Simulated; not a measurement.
# Ca4Cd2As4, r2SCAN with spin-orbit coupling: a self-consistent calculation at fixed positions

Program: an electronic-structure code (development build), plane waves with its own PAW datasets. The cell matches entry 4326002 of the Crystallography Open Database, at 1.050 times its volume per atom.

## Input

Lengths are in Å, energies in eV and positions fractional. Keys for the starting density, mixing and convergence are left out.

```yaml
crystal:
  lattice:
    - [4.387019, 0.0, 0.0]
    - [2.193509, -8.38837, 0.0]
    - [0.0, 0.0, -7.258812]
  atoms:
    - { symbol: Ca, position: [0.30024, 0.39952, 0.4339] }
    - { symbol: Ca, position: [0.69976, 0.60048, 0.9339] }
    - { symbol: Ca, position: [0.46813, 0.06374, 0.77097] }
    - { symbol: Ca, position: [0.53187, 0.93626, 0.27097] }
    - { symbol: Cd, position: [0.09918, 0.80164, 0.60716] }
    - { symbol: Cd, position: [0.90082, 0.19836, 0.10716] }
    - { symbol: As, position: [0.06407, 0.87186, 0.98353] }
    - { symbol: As, position: [0.93593, 0.12814, 0.48353] }
    - { symbol: As, position: [0.32003, 0.35994, 0.99999] }
    - { symbol: As, position: [0.67997, 0.64006, 0.49999] }
kpoints:
  mp_grid: { grid: [4, 2, 3], shift: [0.0, 0.0, 0.5] }
magnetization:
  noncollinear: true
  spin_orbit: true
scf:
  occupations: { method: fermi_dirac, width: 0.0163 }
hamiltonian:
  pseudopotentials: { kind: paw_fr }
  xc: r2scan
basis:
  ecutwfc: 500
```

## Result

- Free energy: -43261.9278 eV per cell, -4326.1928 eV per atom (its zero depends on the PAW datasets)
- Energy extrapolated to zero smearing: -43261.9278 eV per cell
- Valence electrons: 140
- k-points at the start of the run: 12
- Spin: spinor wavefunctions, with every site's spin moment under 0.01 μB

Electrons near each atom are the smooth valence density's integral over a sphere (radii in Å: Ca 1.40, Cd 1.40, As 1.40). The spheres may overlap, only waves up to 11 Å⁻¹ are summed, and the values aren't ionic charges.

| Atom | Electrons |
|---|---|
| Ca 1 | 8.33 |
| Ca 2 | 8.33 |
| Ca 3 | 8.41 |
| Ca 4 | 8.41 |
| Cd 5 | 18.77 |
| Cd 6 | 18.77 |
| As 7 | 14.11 |
| As 8 | 14.11 |
| As 9 | 14.13 |
| As 10 | 14.13 |

Long-wave Fourier components of the smooth valence density, as the integral over the cell of the density times exp(-iG·r), in electrons:

| h k l | d, Å | Re | Im |
|---|---|---|---|
| 0 1 0 | 8.388 | 15.7 | 0.00 |
| 0 1 1 | 5.489 | -20.2 | -19.5 |
| 0 1 -1 | 5.489 | 20.2 | -19.5 |
| 1 1 0 | 4.244 | 20.0 | 0.00 |
| 1 0 0 | 4.244 | 20.0 | 0.00 |
| 0 2 0 | 4.194 | -17.1 | 0.00 |
| 1 0 1 | 3.664 | 9.45 | -5.01 |
| 1 0 -1 | 3.664 | -9.45 | -5.01 |
| 1 1 1 | 3.664 | -9.45 | 5.01 |
| 1 1 -1 | 3.664 | 9.45 | 5.01 |
| 0 2 1 | 3.632 | 0.40 | 18.4 |
| 0 2 -1 | 3.632 | -0.40 | 18.4 |
| 0 0 2 | 3.629 | 47.9 | -11.8 |
| 1 2 0 | 3.452 | 20.4 | 0.00 |

This state isn't known to be the ground state.
